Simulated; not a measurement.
# Pb2Sb2O4Cl2, PBE: a self-consistent calculation at fixed positions

Program: an electronic-structure code (development build), plane waves with its own PAW datasets. The cell is strained, with displaced atoms. It was generated, and needn't be a real material.

## Input

Lengths are in Å, energies in eV and positions fractional. Keys for the starting density, mixing and convergence are left out.

```yaml
crystal:
  lattice:
    - [5.51511, 0.006752, -0.041318]
    - [2.750177, -6.058797, 0.053761]
    - [0.040175, 0.066221, -5.374477]
  atoms:
    - { symbol: Pb, position: [0.357479, 0.257637, 0.763655] }
    - { symbol: Pb, position: [0.623702, 0.756503, 0.25165] }
    - { symbol: Sb, position: [0.076066, 0.847536, 0.744669] }
    - { symbol: Sb, position: [0.922585, 0.154625, 0.238426] }
    - { symbol: O, position: [0.222477, 0.993999, 0.003813] }
    - { symbol: O, position: [0.797803, 0.989299, 0.487847] }
    - { symbol: O, position: [0.775535, 0.999239, 0.020866] }
    - { symbol: O, position: [0.211161, 0.998701, 0.498778] }
    - { symbol: Cl, position: [0.742716, 0.508912, 0.753059] }
    - { symbol: Cl, position: [0.243889, 0.505567, 0.245532] }
kpoints:
  mp_grid: { grid: [4, 3, 4], shift: [0.5, 0.5, 0.0] }
magnetization:
  spin_polarized: false
scf:
  occupations: { method: fermi_dirac }
  lower_state_search: "off"
hamiltonian:
  pseudopotentials: { kind: paw }
  xc: pbe
basis:
  ecutwfc: 420
```

## Result

- Free energy: -41212.4130 eV per cell, -4121.2413 eV per atom (its zero depends on the PAW datasets)
- Energy extrapolated to zero smearing: -41212.4130 eV per cell
- Valence electrons: 96
- k-points at the start of the run: 24
- Spin: not polarised

Electrons near each atom are the smooth valence density's integral over a sphere (radii in Å: Pb 1.40, Sb 1.40, O 0.95, Cl 1.28). The spheres may overlap, only waves up to 11 Å⁻¹ are summed, and the values aren't ionic charges.

| Atom | Electrons |
|---|---|
| Pb 1 | 11.77 |
| Pb 2 | 11.83 |
| Sb 3 | 13.47 |
| Sb 4 | 13.62 |
| O 5 | 5.78 |
| O 6 | 5.76 |
| O 7 | 5.77 |
| O 8 | 5.76 |
| Cl 9 | 6.21 |
| Cl 10 | 6.21 |

Long-wave Fourier components of the smooth valence density, as its integral over the cell times exp(-iG·r), in electrons:

| h k l | d, Å | Re | Im |
|---|---|---|---|
| 0 1 0 | 6.061 | 24.8 | 1.14 |
| 0 0 1 | 5.373 | 1.51 | -1.39 |
| 1 0 0 | 5.024 | 11.4 | -0.79 |
| 1 1 0 | 5.016 | 9.73 | -0.22 |
| 0 1 -1 | 4.070 | -1.30 | -0.07 |
| 0 1 1 | 3.972 | 1.03 | -3.86 |
| 1 0 1 | 3.714 | 13.6 | 0.09 |
| 1 1 1 | 3.673 | -12.4 | -0.25 |
| 1 1 -1 | 3.660 | 11.0 | 0.48 |
| 1 0 -1 | 3.627 | -15.6 | -0.37 |
| 1 -1 0 | 3.263 | 18.3 | 1.06 |
| 1 2 0 | 3.256 | 16.9 | -0.14 |
| 0 2 0 | 3.030 | 3.84 | 1.82 |
| 1 -1 1 | 2.825 | 32.2 | 2.05 |

This state isn't known to be the ground state.
